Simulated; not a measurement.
# P, a composed functional: a self-consistent calculation at fixed positions

Program: an electronic-structure code (development build), plane waves with its own PAW datasets. The system is an isolated atom, molecule or cluster in a periodic box.

## Input

Lengths are in Å, energies in eV and positions fractional. Keys for the starting density, mixing and convergence are left out.

```yaml
crystal:
  lattice:
    - [10.246023, 0.0, 0.0]
    - [0.0, 9.588687, 0.0]
    - [0.0, 0.0, 11.602042]
  atoms:
    - { symbol: P, position: [0.553314, 0.465238, 0.721676] }
kpoints:
  mp_grid: { grid: [1, 1, 1], shift: [0.0, 0.0, 0.0] }
magnetization:
  spin_polarized: false
scf:
  occupations: { method: fermi_dirac }
  lower_state_search: "off"
hamiltonian:
  pseudopotentials: { kind: paw }
  xc: { exchange: r2scan, correlation: pbesol }
basis:
  ecutwfc: 500
```

## Result

- Free energy: -755.9723 eV per cell, -755.9723 eV per atom (its zero depends on the PAW datasets)
- Energy extrapolated to zero smearing: -755.7644 eV per cell
- Valence electrons: 5
- k-points at the start of the run: 1
- Spin: not polarised

Electrons near each atom are the smooth valence density's integral over a sphere (radii in Å: P 1.39). The spheres may overlap, only waves up to 11 Å⁻¹ are summed, and the values aren't ionic charges.

| Atom | Electrons |
|---|---|
| P 1 | 3.69 |

Long-wave Fourier components of the smooth valence density, as its integral over the cell times exp(-iG·r), in electrons:

| h k l | d, Å | Re | Im |
|---|---|---|---|
| 0 0 1 | 11.602 | -0.82 | 4.56 |
| 1 0 0 | 10.246 | -4.28 | 1.49 |
| 0 1 0 | 9.589 | -4.36 | -0.97 |
| 1 0 1 | 7.680 | -0.66 | -4.15 |
| 1 0 -1 | 7.680 | 2.06 | 3.66 |
| 0 1 1 | 7.391 | 1.60 | -3.82 |
| 0 1 -1 | 7.391 | -0.17 | 4.14 |
| 1 1 0 | 7.001 | 4.02 | -0.47 |
| 1 -1 0 | 7.001 | 3.45 | -2.13 |
| 1 1 1 | 5.994 | -0.23 | 3.75 |
| 1 1 -1 | 5.994 | -1.09 | -3.60 |
| 1 -1 1 | 5.994 | 1.38 | 3.50 |
| 1 -1 -1 | 5.994 | -2.51 | -2.80 |
| 0 0 2 | 5.801 | -3.46 | -1.28 |

This state isn't known to be the ground state.
